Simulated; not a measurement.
# SeZnNa2Cu2, a composed functional: a self-consistent calculation at fixed positions

Program: an electronic-structure code (development build), plane waves with its own PAW datasets. The cell is a crystal's, with a point defect. It was generated, and needn't be a real material.

## Input

Lengths are in Å, energies in eV and positions fractional. Keys for the starting density, mixing and convergence are left out.

```yaml
crystal:
  lattice:
    - [3.992499, -0.017284, 0.009672]
    - [-0.017284, 4.039904, -0.001891]
    - [0.016088, -0.003145, 6.660143]
  atoms:
    - { symbol: Se, position: [0.283141, 0.231523, 0.727554] }
    - { symbol: Zn, position: [0.75138, 0.777085, 0.269032] }
    - { symbol: Na, position: [0.265832, 0.24527, 0.158355] }
    - { symbol: Na, position: [0.769566, 0.768526, 0.852879] }
    - { symbol: Cu, position: [0.73006, 0.229753, 0.515131], spin: 1.0 }
    - { symbol: Cu, position: [0.261888, 0.756015, 0.49681], spin: 1.0 }
kpoints:
  mp_grid: { grid: [3, 3, 2], shift: [0, 0, 0] }
magnetization:
  spin_polarized: true
scf:
  occupations: { method: methfessel_paxton, width: 0.1448 }
hamiltonian:
  pseudopotentials: { kind: paw }
  xc:
    exchange: hjs_pbesol
    correlation: pbesol
    exx: { coeff: 0.327, omega: 0.259 }
total_charge: 2
basis:
  ecutwfc: 420
```

## Result

The hybrid ran on the mesh above. Its free energy and density were then corrected to a 5×5×3 mesh, by adding the change that a PBEsol run showed between the two meshes.

- Free energy: -24918.1410 eV per cell, -4153.0235 eV per atom (its zero depends on the PAW datasets)
- Valence electrons: 82
- k-points at the start of the run: 10
- Spin: collinear, with every site's spin moment under 0.01 μB

Electrons near each atom are the smooth valence density's integral over a sphere (radii in Å: Se 1.40, Zn 1.40, Na 1.40, Cu 1.40). The spheres may overlap, only waves up to 11 Å⁻¹ are summed, and the values aren't ionic charges.

| Atom | Electrons |
|---|---|
| Se 1 | 14.95 |
| Zn 2 | 10.98 |
| Na 3 | 8.21 |
| Na 4 | 8.23 |
| Cu 5 | 18.42 |
| Cu 6 | 18.30 |

Long-wave Fourier components of the smooth valence density, as its integral over the cell times exp(-iG·r), in electrons:

| h k l | d, Å | Re | Im |
|---|---|---|---|
| 0 0 1 | 6.660 | -29.6 | 4.75 |
| 0 1 0 | 4.040 | 6.90 | -3.11 |
| 1 0 0 | 3.992 | -5.63 | -2.95 |
| 0 1 -1 | 3.455 | -13.1 | 0.29 |
| 0 1 1 | 3.453 | 8.39 | 1.24 |
| 1 0 1 | 3.432 | 10.7 | -0.32 |
| 1 0 -1 | 3.417 | -3.52 | 2.41 |
| 0 0 2 | 3.330 | 5.57 | -2.91 |
| 1 -1 0 | 2.852 | 2.54 | -2.36 |
| 1 1 0 | 2.828 | -3.38 | 6.39 |
| 1 -1 1 | 2.626 | 35.9 | -0.37 |
| 1 -1 -1 | 2.618 | 28.4 | -1.03 |
| 1 1 1 | 2.605 | -32.1 | -1.70 |
| 1 1 -1 | 2.600 | -30.7 | -0.37 |

This state isn't known to be the ground state.
